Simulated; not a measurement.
# Cu2Y2Ge2, r2SCANh: a self-consistent calculation at fixed positions

Program: an electronic-structure code (development build), plane waves with its own PAW datasets. The cell is a known structure type with other elements put in, at an estimated volume. It was generated, and needn't be a real material.

## Input

Lengths are in Å, energies in eV and positions fractional. Keys for the starting density, mixing and convergence are left out.

```yaml
crystal:
  lattice:
    - [4.192241, 0.0, 0.0]
    - [-2.096121, 3.63059, 0.0]
    - [0.0, 0.0, 7.529253]
  atoms:
    - { symbol: Cu, position: [0.3333, 0.6667, 0.25] }
    - { symbol: Cu, position: [0.6666, 0.3333, 0.75] }
    - { symbol: "Y", position: [0.0, 0.0, 0.0] }
    - { symbol: "Y", position: [0.0, 0.0, 0.5] }
    - { symbol: Ge, position: [0.3333, 0.6667, 0.75] }
    - { symbol: Ge, position: [0.6666, 0.3333, 0.25] }
kpoints:
  mp_grid: { grid: [3, 3, 2], shift: [0, 0, 0] }
magnetization:
  spin_polarized: false
scf:
  occupations: { method: fermi_dirac, width: 0.0258 }
hamiltonian:
  pseudopotentials: { kind: paw }
  xc: r2scanh
basis:
  ecutwfc: 500
```

## Result

The hybrid ran on the mesh above. Its free energy and density were then corrected to a 5×5×3 mesh, by adding the change that an r2SCAN run showed between the two meshes.

- Free energy: -29589.5224 eV per cell, -4931.5871 eV per atom (its zero depends on the PAW datasets)
- Valence electrons: 88
- k-points at the start of the run: 8
- Spin: not polarised

Electrons near each atom are the smooth valence density's integral over a sphere (radii in Å: Cu 1.40, Y 1.40, Ge 1.40). The spheres may overlap, only waves up to 11 Å⁻¹ are summed, and the values aren't ionic charges.

| Atom | Electrons |
|---|---|
| Cu 1 | 18.81 |
| Cu 2 | 18.81 |
| Y 3 | 8.84 |
| Y 4 | 8.84 |
| Ge 5 | 13.27 |
| Ge 6 | 13.27 |

Long-wave Fourier components of the smooth valence density, as the integral over the cell of the density times exp(-iG·r), in electrons:

| h k l | d, Å | Re | Im |
|---|---|---|---|
| 0 0 2 | 3.765 | -40.7 | 0.00 |
| 0 1 0 | 3.631 | -13.9 | 0.00 |
| 1 0 0 | 3.631 | -13.9 | -0.01 |
| 1 -1 0 | 3.631 | -13.9 | -0.01 |
| 0 1 1 | 3.270 | 8.54 | 0.00 |
| 0 1 -1 | 3.270 | -8.54 | 0.00 |
| 1 0 1 | 3.270 | -8.53 | 0.00 |
| 1 0 -1 | 3.270 | 8.53 | 0.00 |
| 1 -1 1 | 3.270 | 8.53 | 0.00 |
| 1 -1 -1 | 3.270 | -8.53 | 0.00 |
| 0 1 2 | 2.613 | 31.2 | 0.00 |
| 0 1 -2 | 2.613 | 31.2 | 0.00 |
| 1 0 2 | 2.613 | 31.3 | 0.01 |
| 1 0 -2 | 2.613 | 31.3 | 0.01 |

This state isn't known to be the ground state.
